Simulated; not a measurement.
# Se2PrRb, r2SCAN: a self-consistent calculation at fixed positions

Program: an electronic-structure code (development build), plane waves with its own PAW datasets. The cell is a known structure type with other elements put in, at an estimated volume. It was generated, and needn't be a real material.

## Input

Lengths are in Å, energies in eV and positions fractional. Keys for the starting density, mixing and convergence are left out.

```yaml
crystal:
  lattice:
    - [2.156392, 3.734978, 0.0]
    - [-2.156392, 3.734978, 0.0]
    - [0.0, -2.489986, 7.942893]
  atoms:
    - { symbol: Se, position: [0.2337, 0.2337, 0.7011] }
    - { symbol: Se, position: [0.7663, 0.7663, 0.2989] }
    - { symbol: Pr, position: [0.5, 0.5, 0.5] }
    - { symbol: Rb, position: [0.0, 0.0, 0.0] }
kpoints:
  mp_grid: { grid: [5, 5, 3], shift: [0.5, 0.5, 0.5] }
magnetization:
  spin_polarized: false
scf:
  occupations: { method: fermi_dirac }
  lower_state_search: standard
hamiltonian:
  pseudopotentials: { kind: paw }
  xc: r2scan
basis:
  ecutwfc: 500
```

## Result

- Free energy: -21189.5492 eV per cell, -5297.3873 eV per atom (its zero depends on the PAW datasets)
- Energy extrapolated to zero smearing: -21189.3846 eV per cell
- Valence electrons: 54
- k-points at the start of the run: 24
- Spin: not polarised

Electrons near each atom are the smooth valence density's integral over a sphere (radii in Å: Se 1.40, Pr 1.40, Rb 1.40). The spheres may overlap, only waves up to 11 Å⁻¹ are summed, and the values aren't ionic charges.

| Atom | Electrons |
|---|---|
| Se 1 | 15.13 |
| Se 2 | 15.13 |
| Pr 3 | 10.33 |
| Rb 4 | 7.47 |

Long-wave Fourier components of the smooth valence density, as its integral over the cell times exp(-iG·r), in electrons:

| h k l | d, Å | Re | Im |
|---|---|---|---|
| 0 0 1 | 7.943 | -12.6 | 0.00 |
| 0 0 2 | 3.971 | -7.75 | 0.00 |
| 1 1 -1 | 3.690 | 0.67 | 0.00 |
| 0 1 0 | 3.690 | 0.67 | 0.00 |
| 1 0 0 | 3.690 | 0.67 | 0.00 |
| 0 1 -1 | 3.564 | -11.8 | 0.00 |
| 1 1 0 | 3.564 | -11.8 | 0.00 |
| 1 0 -1 | 3.564 | -11.8 | 0.00 |
| 0 1 1 | 3.164 | 31.3 | 0.00 |
| 1 0 1 | 3.164 | 31.3 | 0.00 |
| 1 1 -2 | 3.164 | 31.3 | 0.00 |
| 0 1 -2 | 2.940 | 9.21 | 0.00 |
| 1 1 1 | 2.940 | 9.21 | 0.00 |
| 1 0 -2 | 2.940 | 9.21 | 0.00 |

This state isn't known to be the ground state.
